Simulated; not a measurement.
# HgGeCu2S4, r2SCAN with spin-orbit coupling: a self-consistent calculation at fixed positions

Program: an electronic-structure code (development build), plane waves with its own PAW datasets. The cell is a known structure type with other elements put in, then strained and with its atoms displaced. It was generated, and needn't be a real material.

## Input

Lengths are in Å, energies in eV and positions fractional. Keys for the starting density, mixing and convergence are left out.

```yaml
crystal:
  lattice:
    - [-0.171952, 5.488729, -0.042282]
    - [5.415911, -0.171952, 0.059361]
    - [2.564212, 2.699535, -5.474388]
  atoms:
    - { symbol: Hg, position: [0.976924, 0.008766, 0.990564] }
    - { symbol: Ge, position: [0.49981, 0.466436, 0.989632] }
    - { symbol: Cu, position: [0.239637, 0.733373, 0.490004], spin: 1, spin_axis: [0.38731, 0.40775, -0.82688] }
    - { symbol: Cu, position: [0.750524, 0.257344, 0.489269], spin: 1, spin_axis: [0.38731, 0.40775, -0.82688] }
    - { symbol: S, position: [0.599116, 0.612165, 0.27641] }
    - { symbol: S, position: [0.412742, 0.843684, 0.700541] }
    - { symbol: S, position: [0.131863, 0.134702, 0.269996] }
    - { symbol: S, position: [0.861603, 0.393864, 0.733584] }
kpoints:
  mp_grid: { grid: [4, 4, 4], shift: [0.0, 0.0, 0.0] }
magnetization:
  noncollinear: true
  spin_orbit: true
scf:
  occupations: { method: fermi_dirac }
hamiltonian:
  pseudopotentials: { kind: paw_fr }
  xc: r2scan
basis:
  ecutwfc: 500
```

## Result

- Free energy: -34986.4572 eV per cell, -4373.3072 eV per atom (its zero depends on the PAW datasets)
- Energy extrapolated to zero smearing: -34986.4495 eV per cell
- Valence electrons: 96
- k-points at the start of the run: 64
- Spin: spinor wavefunctions, with every site's spin moment under 0.01 μB

Electrons near each atom are the smooth valence density's integral over a sphere (radii in Å: Hg 1.40, Ge 1.40, Cu 1.40, S 1.32). The spheres may overlap, only waves up to 11 Å⁻¹ are summed, and the values aren't ionic charges.

| Atom | Electrons |
|---|---|
| Hg 1 | 18.65 |
| Ge 2 | 13.06 |
| Cu 3 | 18.93 |
| Cu 4 | 18.70 |
| S 5 | 5.43 |
| S 6 | 5.36 |
| S 7 | 5.45 |
| S 8 | 5.56 |

Long-wave Fourier components of the smooth valence density, as the integral over the cell of the density times exp(-iG·r), in electrons:

| h k l | d, Å | Re | Im |
|---|---|---|---|
| 0 0 1 | 5.481 | -8.78 | -0.59 |
| 1 0 1 | 4.930 | 2.59 | 2.59 |
| 0 1 0 | 4.890 | 0.95 | -2.88 |
| 1 0 0 | 4.874 | 4.14 | 2.76 |
| 0 1 1 | 4.810 | 6.11 | -4.39 |
| 1 -1 0 | 3.976 | -6.54 | 1.87 |
| 1 1 1 | 3.733 | -6.77 | 2.84 |
| 1 -1 1 | 3.258 | 52.8 | -7.76 |
| 1 -1 -1 | 3.180 | 52.8 | 7.89 |
| 1 1 0 | 3.092 | 51.7 | -5.93 |
| 1 1 2 | 3.079 | 49.6 | 21.6 |
| 1 0 2 | 3.061 | 3.61 | 2.50 |
| 0 1 -1 | 3.057 | 6.04 | -3.05 |
| 1 0 -1 | 3.021 | 3.73 | 2.03 |

This state isn't known to be the ground state.
